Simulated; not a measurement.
# PrCuSn3, PBE: a self-consistent calculation at fixed positions

Program: an electronic-structure code (development build), plane waves with its own PAW datasets. The cell is a known structure type with other elements put in, then strained and with its atoms displaced. It was generated, and needn't be a real material.

## Input

Lengths are in Å, energies in eV and positions fractional. Keys for the starting density, mixing and convergence are left out.

```yaml
crystal:
  lattice:
    - [0.028707, 4.596869, -0.006711]
    - [4.58611, 0.028707, -0.009479]
    - [2.319218, 2.321149, -5.737567]
  atoms:
    - { symbol: Pr, position: [0.186495, 0.122373, 0.690301] }
    - { symbol: Cu, position: [0.481978, 0.48267, 0.972374] }
    - { symbol: Sn, position: [0.882808, 0.385044, 0.213949] }
    - { symbol: Sn, position: [0.362406, 0.893304, 0.231778] }
    - { symbol: Sn, position: [0.738382, 0.768857, 0.477158] }
kpoints:
  mp_grid: { grid: [4, 4, 3], shift: [0.0, 0.0, 0.5] }
magnetization:
  spin_polarized: false
scf:
  occupations: { method: fermi_dirac }
  lower_state_search: "off"
hamiltonian:
  pseudopotentials: { kind: paw }
  xc: pbe
basis:
  ecutwfc: 420
```

## Result

- Free energy: -31631.5722 eV per cell, -6326.3144 eV per atom (its zero depends on the PAW datasets)
- Energy extrapolated to zero smearing: -31631.2959 eV per cell
- Valence electrons: 74
- k-points at the start of the run: 26
- Spin: not polarised

Electrons near each atom are the smooth valence density's integral over a sphere (radii in Å: Pr 1.40, Cu 1.40, Sn 1.40). The spheres may overlap, only waves up to 11 Å⁻¹ are summed, and the values aren't ionic charges.

| Atom | Electrons |
|---|---|
| Pr 1 | 10.39 |
| Cu 2 | 18.49 |
| Sn 3 | 12.42 |
| Sn 4 | 12.45 |
| Sn 5 | 12.55 |

Long-wave Fourier components of the smooth valence density, as its integral over the cell times exp(-iG·r), in electrons:

| h k l | d, Å | Re | Im |
|---|---|---|---|
| 0 0 1 | 5.729 | 5.95 | -12.5 |
| 1 0 1 | 4.270 | -7.83 | -9.27 |
| 0 1 1 | 4.264 | -13.6 | -8.72 |
| 1 0 0 | 4.262 | -13.1 | 0.00 |
| 0 1 0 | 4.252 | -8.95 | 2.43 |
| 1 1 1 | 3.267 | 11.5 | 5.03 |
| 1 -1 0 | 3.226 | 12.0 | -2.54 |
| 1 0 2 | 2.942 | -20.0 | 3.00 |
| 0 1 2 | 2.941 | -21.6 | 2.72 |
| 1 0 -1 | 2.934 | -18.8 | -6.08 |
| 0 1 -1 | 2.929 | -21.8 | -9.27 |
| 0 0 2 | 2.865 | 2.51 | -1.72 |
| 1 1 2 | 2.844 | -1.66 | 25.5 |
| 1 1 0 | 2.832 | 3.03 | -16.7 |

This state isn't known to be the ground state.
